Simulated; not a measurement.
# Fe2CrGe, PBE: a self-consistent calculation at fixed positions

Program: an electronic-structure code (development build), plane waves with its own PAW datasets. The cell is a known structure type with other elements put in, then strained and with its atoms displaced. It was generated, and needn't be a real material.

## Input

Lengths are in Å, energies in eV and positions fractional. Keys for the starting density, mixing and convergence are left out.

```yaml
crystal:
  lattice:
    - [-0.008623, 2.860315, 2.919665]
    - [3.074235, 0.027012, 2.88403]
    - [3.033996, 2.784441, 0.067251]
  atoms:
    - { symbol: Fe, position: [0.246177, 0.230686, 0.25805] }
    - { symbol: Fe, position: [0.732884, 0.753693, 0.762665] }
    - { symbol: Cr, position: [0.986191, 0.003273, 0.002624] }
    - { symbol: Ge, position: [0.477485, 0.512501, 0.503489] }
kpoints:
  mp_grid: { grid: [5, 5, 6], shift: [0.0, 0.5, 0.0] }
magnetization:
  spin_polarized: false
scf:
  occupations: { method: fermi_dirac }
  lower_state_search: "off"
hamiltonian:
  pseudopotentials: { kind: paw }
  xc: pbe
basis:
  ecutwfc: 420
```

## Result

- Free energy: -16633.3739 eV per cell, -4158.3435 eV per atom (its zero depends on the PAW datasets)
- Energy extrapolated to zero smearing: -16633.2456 eV per cell
- Valence electrons: 60
- k-points at the start of the run: 76
- Spin: not polarised

Electrons near each atom are the smooth valence density's integral over a sphere (radii in Å: Fe 1.40, Cr 1.40, Ge 1.40). The spheres may overlap, only waves up to 11 Å⁻¹ are summed, and the values aren't ionic charges.

| Atom | Electrons |
|---|---|
| Fe 1 | 16.05 |
| Fe 2 | 16.05 |
| Cr 3 | 13.61 |
| Ge 4 | 13.37 |

Long-wave Fourier components of the smooth valence density, as the integral over the cell of the density times exp(-iG·r), in electrons:

| h k l | d, Å | Re | Im |
|---|---|---|---|
| 1 0 0 | 3.405 | -1.16 | -0.65 |
| 1 1 1 | 3.391 | -1.31 | 0.02 |
| 0 1 0 | 3.342 | 1.59 | 0.69 |
| 0 0 1 | 3.283 | 0.14 | 0.03 |
| 0 1 1 | 3.058 | -3.91 | -0.97 |
| 1 1 0 | 2.867 | -3.74 | -1.38 |
| 1 0 1 | 2.807 | -3.90 | 1.74 |
| 1 2 1 | 2.103 | 31.8 | 1.64 |
| 1 -1 0 | 2.086 | 31.5 | 2.66 |
| 1 0 -1 | 2.080 | 31.4 | 4.19 |
| 1 1 2 | 2.051 | 31.2 | 0.10 |
| 2 1 1 | 2.043 | 30.9 | 4.23 |
| 0 1 -1 | 1.970 | 29.9 | 1.44 |
| 1 -1 -1 | 1.827 | 1.25 | -0.73 |

This state isn't known to be the ground state. Spin polarisation was switched off, and a magnetic state may lie much lower.
